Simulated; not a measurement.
# Ir6Ga5B2, PBE: a self-consistent calculation at fixed positions

Program: an electronic-structure code (development build), plane waves with its own PAW datasets. The cell is a known structure type with other elements put in, at an estimated volume. It was generated, and needn't be a real material.

## Input

Lengths are in Å, energies in eV and positions fractional. Keys for the starting density, mixing and convergence are left out.

```yaml
crystal:
  lattice:
    - [6.193599, 0.0, 0.0]
    - [-3.0968, 5.363817, 0.0]
    - [0.0, 0.0, 5.255776]
  atoms:
    - { symbol: Ir, position: [0.2551, 0.0, 0.2545] }
    - { symbol: Ir, position: [0.7449, 0.7449, 0.7455] }
    - { symbol: Ir, position: [0.0, 0.2551, 0.2545] }
    - { symbol: Ir, position: [0.2551, 0.0, 0.7455] }
    - { symbol: Ir, position: [0.7449, 0.7449, 0.2545] }
    - { symbol: Ir, position: [0.0, 0.2551, 0.7455] }
    - { symbol: Ga, position: [0.3333, 0.6667, 0.5] }
    - { symbol: Ga, position: [0.6667, 0.3333, 0.5] }
    - { symbol: Ga, position: [0.0, 0.5968, 0.0] }
    - { symbol: Ga, position: [0.5968, 0.0, 0.0] }
    - { symbol: Ga, position: [0.4032, 0.4032, 0.0] }
    - { symbol: B, position: [0.0, 0.0, 0.0] }
    - { symbol: B, position: [0.0, 0.0, 0.5] }
kpoints:
  mp_grid: { grid: [4, 4, 4], shift: [0.0, 0.0, 0.0] }
magnetization:
  spin_polarized: false
scf:
  occupations: { method: fermi_dirac }
  lower_state_search: "off"
hamiltonian:
  pseudopotentials: { kind: paw }
  xc: pbe
basis:
  ecutwfc: 420
```

## Result

- Free energy: -90840.6592 eV per cell, -6987.7430 eV per atom (its zero depends on the PAW datasets)
- Energy extrapolated to zero smearing: -90840.5550 eV per cell
- Valence electrons: 173
- k-points at the start of the run: 21
- Spin: not polarised

Electrons near each atom are the smooth valence density's integral over a sphere (radii in Å: Ir 1.40, Ga 1.40, B 1.15). The spheres may overlap, only waves up to 11 Å⁻¹ are summed, and the values aren't ionic charges.

| Atom | Electrons |
|---|---|
| Ir 1 | 16.61 |
| Ir 2 | 16.61 |
| Ir 3 | 16.61 |
| Ir 4 | 16.61 |
| Ir 5 | 16.61 |
| Ir 6 | 16.61 |
| Ga 7 | 12.15 |
| Ga 8 | 12.15 |
| Ga 9 | 12.52 |
| Ga 10 | 12.52 |
| Ga 11 | 12.52 |
| B 12 | 3.97 |
| B 13 | 4.06 |

Long-wave Fourier components of the smooth valence density, as its integral over the cell times exp(-iG·r), in electrons:

| h k l | d, Å | Re | Im |
|---|---|---|---|
| 0 1 0 | 5.364 | 12.7 | 0.00 |
| 1 0 0 | 5.364 | 12.7 | 0.00 |
| 1 -1 0 | 5.364 | 12.6 | 0.00 |
| 0 0 1 | 5.256 | 8.86 | 0.00 |
| 0 1 1 | 3.754 | 2.96 | 0.00 |
| 0 1 -1 | 3.754 | 2.96 | 0.00 |
| 1 0 1 | 3.754 | 2.96 | 0.00 |
| 1 0 -1 | 3.754 | 2.96 | 0.00 |
| 1 -1 1 | 3.754 | 2.97 | 0.00 |
| 1 -1 -1 | 3.754 | 2.97 | 0.00 |
| 1 1 0 | 3.097 | -12.4 | -23.1 |
| 1 -2 0 | 3.097 | -12.4 | -23.1 |
| 2 -1 0 | 3.097 | -12.4 | 23.1 |
| 0 2 0 | 2.682 | -9.33 | 0.00 |

This state isn't known to be the ground state.
